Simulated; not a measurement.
# UBr4O4N2, r2SCAN: a self-consistent calculation at fixed positions

Program: an electronic-structure code (development build), plane waves with its own PAW datasets. The cell matches entry 4326617 of the Crystallography Open Database, at 1.000 times its volume per atom.

## Input

Lengths are in Å, energies in eV and positions fractional. Keys for the starting density, mixing and convergence are left out.

```yaml
crystal:
  lattice:
    - [6.7769, 0.0, 0.0]
    - [-3.04225, 6.10554, 0.0]
    - [-0.67415, -1.54121, 7.4934]
  atoms:
    - { symbol: U, position: [0.0, 0.5, 0.0] }
    - { symbol: Br, position: [0.39814, 0.68329, 0.85688] }
    - { symbol: Br, position: [0.60186, 0.31671, 0.14312] }
    - { symbol: Br, position: [0.23119, 0.73768, 0.34545] }
    - { symbol: Br, position: [0.76881, 0.26232, 0.65455] }
    - { symbol: O, position: [0.9535, 0.7287, 0.9661] }
    - { symbol: O, position: [0.0465, 0.2713, 0.0339] }
    - { symbol: O, position: [0.2349, 0.2661, 0.4337] }
    - { symbol: O, position: [0.7651, 0.7339, 0.5663] }
    - { symbol: "N", position: [0.2121, 0.0633, 0.7371] }
    - { symbol: "N", position: [0.7879, 0.9367, 0.2629] }
kpoints:
  mp_grid: { grid: [3, 3, 3], shift: [0.0, 0.5, 0.0] }
magnetization:
  spin_polarized: false
scf:
  occupations: { method: fermi_dirac, width: 0.0153 }
  lower_state_search: standard
hamiltonian:
  pseudopotentials: { kind: paw }
  xc: r2scan
basis:
  ecutwfc: 500
```

## Result

- Free energy: -28289.9308 eV per cell, -2571.8119 eV per atom (its zero depends on the PAW datasets)
- Energy extrapolated to zero smearing: -28289.9189 eV per cell
- Valence electrons: 76
- k-points at the start of the run: 14
- Spin: not polarised

Electrons near each atom are the smooth valence density's integral over a sphere (radii in Å: U 1.40, Br 1.40, O 0.95, N 1.02). The spheres may overlap, only waves up to 11 Å⁻¹ are summed, and the values aren't ionic charges.

| Atom | Electrons |
|---|---|
| U 1 | 12.09 |
| Br 2 | 5.90 |
| Br 3 | 5.90 |
| Br 4 | 5.88 |
| Br 5 | 5.88 |
| O 6 | 5.83 |
| O 7 | 5.83 |
| O 8 | 5.05 |
| O 9 | 5.05 |
| N 10 | 3.88 |
| N 11 | 3.88 |

Long-wave Fourier components of the smooth valence density, as the integral over the cell of the density times exp(-iG·r), in electrons:

| h k l | d, Å | Re | Im |
|---|---|---|---|
| 0 0 1 | 7.493 | 12.3 | 0.00 |
| 0 1 0 | 5.980 | -10.4 | 0.00 |
| 1 0 0 | 5.978 | 16.8 | 0.00 |
| 1 -1 0 | 5.778 | -5.87 | 0.00 |
| 0 1 -1 | 5.214 | -10.6 | 0.00 |
| 1 0 -1 | 5.115 | 13.5 | 0.00 |
| 1 -1 1 | 4.645 | -11.1 | 0.00 |
| 1 -1 -1 | 4.510 | -14.7 | 0.00 |
| 1 0 1 | 4.328 | 11.7 | 0.00 |
| 0 1 1 | 4.273 | -13.6 | 0.00 |
| 0 0 2 | 3.747 | 11.2 | 0.00 |
| 0 1 -2 | 3.509 | -3.43 | 0.00 |
| 1 1 0 | 3.493 | -7.95 | 0.00 |
| 1 1 -1 | 3.467 | -10.6 | 0.00 |

This state isn't known to be the ground state.
